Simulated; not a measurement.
# Tb2O4Cu2, PBE: a self-consistent calculation at fixed positions

Program: an electronic-structure code (development build), plane waves with its own PAW datasets. The cell is a known structure type with other elements put in, then strained and with its atoms displaced. It was generated, and needn't be a real material.

## Input

Lengths are in Å, energies in eV and positions fractional. Keys for the starting density, mixing and convergence are left out.

```yaml
crystal:
  lattice:
    - [1.803462, 3.200396, -0.012826]
    - [-1.849491, 3.226971, 0.020084]
    - [-0.106049, 0.013503, 11.516266]
  atoms:
    - { symbol: Tb, position: [0.973102, 0.008767, 0.006065] }
    - { symbol: Tb, position: [0.961719, 0.016797, 0.497661] }
    - { symbol: O, position: [0.327007, 0.316685, 0.085939] }
    - { symbol: O, position: [0.61015, 0.699802, 0.591153] }
    - { symbol: O, position: [0.318773, 0.316982, 0.408811] }
    - { symbol: O, position: [0.674997, 0.630831, 0.910327] }
    - { symbol: Cu, position: [0.352308, 0.336362, 0.245787] }
    - { symbol: Cu, position: [0.686127, 0.629721, 0.745519] }
kpoints:
  mp_grid: { grid: [6, 6, 2], shift: [0.0, 0.5, 0.5] }
magnetization:
  spin_polarized: false
scf:
  occupations: { method: fermi_dirac }
  lower_state_search: "off"
hamiltonian:
  pseudopotentials: { kind: paw }
  xc: pbe
basis:
  ecutwfc: 420
```

## Result

- Free energy: -35404.5555 eV per cell, -4425.5694 eV per atom (its zero depends on the PAW datasets)
- Energy extrapolated to zero smearing: -35403.8059 eV per cell
- Valence electrons: 100
- k-points at the start of the run: 36
- Spin: not polarised

Electrons near each atom are the smooth valence density's integral over a sphere (radii in Å: Tb 1.40, O 0.95, Cu 1.40). The spheres may overlap, only waves up to 11 Å⁻¹ are summed, and the values aren't ionic charges.

| Atom | Electrons |
|---|---|
| Tb 1 | 16.89 |
| Tb 2 | 16.87 |
| O 3 | 5.69 |
| O 4 | 5.69 |
| O 5 | 5.66 |
| O 6 | 5.64 |
| Cu 7 | 18.81 |
| Cu 8 | 18.89 |

Long-wave Fourier components of the smooth valence density, as its integral over the cell times exp(-iG·r), in electrons:

| h k l | d, Å | Re | Im |
|---|---|---|---|
| 0 0 1 | 11.515 | 0.09 | -0.83 |
| 0 0 2 | 5.757 | 7.01 | -2.51 |
| 0 0 3 | 3.838 | 0.66 | -2.17 |
| 1 1 0 | 3.213 | 3.21 | 1.65 |
| 0 1 0 | 3.195 | -2.18 | -4.55 |
| 1 0 0 | 3.156 | -0.95 | 5.43 |
| 1 1 1 | 3.097 | 35.7 | 0.97 |
| 1 1 -1 | 3.094 | -35.3 | 0.28 |
| 0 1 1 | 3.092 | -33.3 | -4.53 |
| 0 1 -1 | 3.065 | 30.4 | 2.63 |
| 1 0 -1 | 3.055 | 34.2 | -2.07 |
| 1 0 1 | 3.032 | -31.9 | 1.05 |
| 0 0 4 | 2.879 | 39.9 | 1.82 |
| 0 1 2 | 2.814 | 36.5 | -1.48 |

This state isn't known to be the ground state.
